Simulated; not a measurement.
# Pb2Ti2O6, PBE +U: a self-consistent calculation at fixed positions

Program: an electronic-structure code (development build), plane waves with its own PAW datasets. The cell matches entry 2107523 of the Crystallography Open Database, at 1.004 times its volume per atom.

## Input

Lengths are in Å, energies in eV and positions fractional. Keys for the starting density, mixing and convergence are left out.

```yaml
crystal:
  lattice:
    - [3.91633947, 0.0, 4.12919162]
    - [0.0, 3.91633947, 0.0]
    - [3.91633947, 0.0, -4.12919162]
  atoms:
    - { symbol: Pb, position: [0.0, 0.0, 0.0] }
    - { symbol: Pb, position: [0.5, 0.0, 0.5] }
    - { symbol: Ti, position: [0.01735, 0.5, 0.48265] }
    - { symbol: Ti, position: [0.51735, 0.5, 0.98265] }
    - { symbol: O, position: [0.301, 0.5, 0.199] }
    - { symbol: O, position: [0.801, 0.5, 0.699] }
    - { symbol: O, position: [0.0525, 0.0, 0.4475] }
    - { symbol: O, position: [0.5525, 0.0, 0.9475] }
    - { symbol: O, position: [0.3025, 0.5, 0.6975] }
    - { symbol: O, position: [0.8025, 0.5, 0.1975] }
kpoints:
  mp_grid: { grid: [3, 5, 3], shift: [0.5, 0.5, 0.5] }
magnetization:
  spin_polarized: true
scf:
  occupations: { method: fermi_dirac }
hamiltonian:
  pseudopotentials: { kind: paw }
  xc: pbe
  hubbard:
    projectors: all-electron-ortho-atomic
    sites: [{ species: Ti, l: d, u_eff: 3.35 }]
basis:
  ecutwfc: 420
```

## Result

- Free energy: -32219.1468 eV per cell, -3221.9147 eV per atom (its zero depends on the PAW datasets)
- Energy extrapolated to zero smearing: -32219.1468 eV per cell
- Valence electrons: 88
- k-points at the start of the run: 12
- Spin: collinear, with every site's spin moment under 0.01 μB

Electrons near each atom are the smooth valence density's integral over a sphere (radii in Å: Pb 1.40, Ti 1.40, O 0.95). The spheres may overlap, only waves up to 11 Å⁻¹ are summed, and the values aren't ionic charges.

| Atom | Electrons |
|---|---|
| Pb 1 | 11.83 |
| Pb 2 | 11.83 |
| Ti 3 | 11.91 |
| Ti 4 | 11.91 |
| O 5 | 5.71 |
| O 6 | 5.71 |
| O 7 | 5.72 |
| O 8 | 5.72 |
| O 9 | 5.72 |
| O 10 | 5.72 |

Long-wave Fourier components of the smooth valence density, as its integral over the cell times exp(-iG·r), in electrons:

| h k l | d, Å | Re | Im |
|---|---|---|---|
| 1 0 -1 | 4.129 | -5.93 | 10.2 |
| 0 1 0 | 3.916 | -8.58 | 0.00 |
| 1 0 1 | 3.916 | -8.58 | 0.00 |
| 0 0 2 | 2.841 | 20.4 | -2.25 |
| 1 1 -1 | 2.841 | 20.4 | 2.26 |
| 1 -1 -1 | 2.841 | 20.4 | 2.26 |
| 2 0 0 | 2.841 | 20.4 | 2.25 |
| 1 1 1 | 2.769 | 18.4 | 0.00 |
| 1 -1 1 | 2.769 | 18.4 | 0.00 |
| 0 1 2 | 2.300 | 17.0 | 10.9 |
| 0 1 -2 | 2.300 | 17.0 | -10.9 |
| 2 1 0 | 2.300 | 17.0 | -10.9 |
| 2 -1 0 | 2.300 | 17.0 | -10.9 |
| 2 0 -2 | 2.065 | 22.9 | -22.7 |

This state isn't known to be the ground state.
